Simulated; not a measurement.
# Br8Li6Co, r2SCAN: a self-consistent calculation at fixed positions

Program: an electronic-structure code (development build), plane waves with its own PAW datasets. The cell is a known structure type with other elements put in, then strained and with its atoms displaced. It was generated, and needn't be a real material.

## Input

Lengths are in Å, energies in eV and positions fractional. Keys for the starting density, mixing and convergence are left out.

```yaml
crystal:
  lattice:
    - [0.026432, 5.206916, 5.174468]
    - [5.450241, -0.031151, 5.23205]
    - [5.331811, 5.146068, 0.087279]
  atoms:
    - { symbol: Br, position: [0.795107, 0.220631, 0.261292] }
    - { symbol: Br, position: [0.199352, 0.80693, 0.221938] }
    - { symbol: Br, position: [0.285944, 0.744333, 0.727085] }
    - { symbol: Br, position: [0.733358, 0.280733, 0.770452] }
    - { symbol: Br, position: [0.276556, 0.18992, 0.783472] }
    - { symbol: Br, position: [0.709222, 0.789765, 0.244556] }
    - { symbol: Br, position: [0.28905, 0.254351, 0.220814] }
    - { symbol: Br, position: [0.738516, 0.729114, 0.77941] }
    - { symbol: Li, position: [0.518135, 0.990414, 0.998383] }
    - { symbol: Li, position: [0.478141, 0.976944, 0.513821] }
    - { symbol: Li, position: [0.924856, 0.539478, 0.531874] }
    - { symbol: Li, position: [0.962851, 0.519326, 0.036065] }
    - { symbol: Li, position: [0.50065, 0.474593, 0.051473] }
    - { symbol: Li, position: [0.979671, 0.020959, 0.540316] }
    - { symbol: Co, position: [0.01224, 0.963579, 0.019356] }
kpoints:
  mp_grid: { grid: [3, 3, 3], shift: [0.0, 0.0, 0.0] }
magnetization:
  spin_polarized: false
scf:
  occupations: { method: fermi_dirac, width: 0.0102 }
  lower_state_search: "off"
hamiltonian:
  pseudopotentials: { kind: paw }
  xc: r2scan
basis:
  ecutwfc: 500
```

## Result

- Free energy: -28723.3899 eV per cell, -1914.8927 eV per atom (its zero depends on the PAW datasets)
- Energy extrapolated to zero smearing: -28723.3882 eV per cell
- Valence electrons: 91
- k-points at the start of the run: 14
- Spin: not polarised

Electrons near each atom are the smooth valence density's integral over a sphere (radii in Å: Br 1.40, Li 1.40, Co 1.39). The spheres may overlap, only waves up to 11 Å⁻¹ are summed, and the values aren't ionic charges.

| Atom | Electrons |
|---|---|
| Br 1 | 6.20 |
| Br 2 | 6.49 |
| Br 3 | 6.20 |
| Br 4 | 6.20 |
| Br 5 | 6.18 |
| Br 6 | 6.25 |
| Br 7 | 6.24 |
| Br 8 | 6.24 |
| Li 9 | 3.08 |
| Li 10 | 3.08 |
| Li 11 | 2.82 |
| Li 12 | 2.69 |
| Li 13 | 2.92 |
| Li 14 | 2.66 |
| Co 15 | 16.69 |

Long-wave Fourier components of the smooth valence density, as its integral over the cell times exp(-iG·r), in electrons:

| h k l | d, Å | Re | Im |
|---|---|---|---|
| 0 1 0 | 6.128 | 19.6 | 4.12 |
| 1 1 1 | 6.083 | 17.3 | 1.57 |
| 1 0 0 | 6.042 | 12.4 | 0.90 |
| 0 0 1 | 5.950 | 19.3 | -1.95 |
| 0 1 1 | 5.376 | 9.99 | -2.30 |
| 1 0 1 | 5.191 | 10.1 | -6.32 |
| 1 1 0 | 5.158 | 10.6 | -1.64 |
| 1 2 1 | 3.774 | 9.22 | 1.98 |
| 1 -1 0 | 3.768 | 10.1 | -7.86 |
| 1 1 2 | 3.702 | 9.71 | -2.47 |
| 1 0 -1 | 3.672 | 9.90 | 1.61 |
| 2 1 1 | 3.670 | 9.52 | -5.86 |
| 0 1 -1 | 3.648 | 10.1 | 4.97 |
| 0 2 1 | 3.258 | 15.7 | 5.47 |

This state isn't known to be the ground state.
